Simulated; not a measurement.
# Sn2Lu, a composed functional: a self-consistent calculation at fixed positions

Program: an electronic-structure code (development build), plane waves with its own PAW datasets. The cell is a known structure type with other elements put in, then strained and with its atoms displaced. It was generated, and needn't be a real material.

## Input

Lengths are in Å, energies in eV and positions fractional. Keys for the starting density, mixing and convergence are left out.

```yaml
crystal:
  lattice:
    - [2.468292, 4.077693, 0.005474]
    - [-2.492793, 4.091839, 0.09073]
    - [-0.061263, 0.039912, 3.448452]
  atoms:
    - { symbol: Sn, position: [0.41254, 0.273991, 0.465335] }
    - { symbol: Sn, position: [0.672038, 0.631875, 0.484109] }
    - { symbol: Lu, position: [0.968736, 0.01758, 0.014313] }
kpoints:
  mp_grid: { grid: [3, 3, 3], shift: [0, 0, 0] }
magnetization:
  spin_polarized: false
scf:
  occupations: { method: fermi_dirac }
hamiltonian:
  pseudopotentials: { kind: paw }
  xc:
    exchange: pbe
    correlation: pbe
    exx: [{ coeff: 0.267, omega: 0.944 }, { coeff: 0.121 }]
basis:
  ecutwfc: 420
```

## Result

The hybrid ran on the mesh above. Its free energy and density were then corrected to a 4×4×5 mesh, by adding the change that a PBE run showed between the two meshes.

- Free energy: -26786.6173 eV per cell, -8928.8724 eV per atom (its zero depends on the PAW datasets)
- Valence electrons: 53
- k-points at the start of the run: 14
- Spin: not polarised

Electrons near each atom are the smooth valence density's integral over a sphere (radii in Å: Sn 1.40, Lu 1.40). The spheres may overlap, only waves up to 11 Å⁻¹ are summed, and the values aren't ionic charges.

| Atom | Electrons |
|---|---|
| Sn 1 | 12.53 |
| Sn 2 | 12.49 |
| Lu 3 | 22.93 |

Long-wave Fourier components of the smooth valence density, as the integral over the cell of the density times exp(-iG·r), in electrons:

| h k l | d, Å | Re | Im |
|---|---|---|---|
| 0 1 0 | 4.249 | 11.5 | -4.88 |
| 1 0 0 | 4.229 | 6.04 | 7.71 |
| 1 1 0 | 4.084 | 12.5 | 1.51 |
| 0 0 1 | 3.446 | 0.36 | -4.55 |
| 0 1 1 | 2.733 | 20.9 | -0.79 |
| 1 0 -1 | 2.695 | 25.1 | 0.12 |
| 1 1 1 | 2.664 | 21.8 | 1.07 |
| 1 0 1 | 2.649 | 24.9 | 0.72 |
| 0 1 -1 | 2.623 | 22.6 | 0.60 |
| 1 1 -1 | 2.604 | 19.6 | 2.19 |
| 1 -1 0 | 2.479 | 25.3 | -2.27 |
| 1 2 0 | 2.392 | 27.1 | 3.80 |
| 2 1 0 | 2.381 | 25.7 | 1.29 |
| 0 2 0 | 2.124 | 7.18 | -6.85 |

This state isn't known to be the ground state.
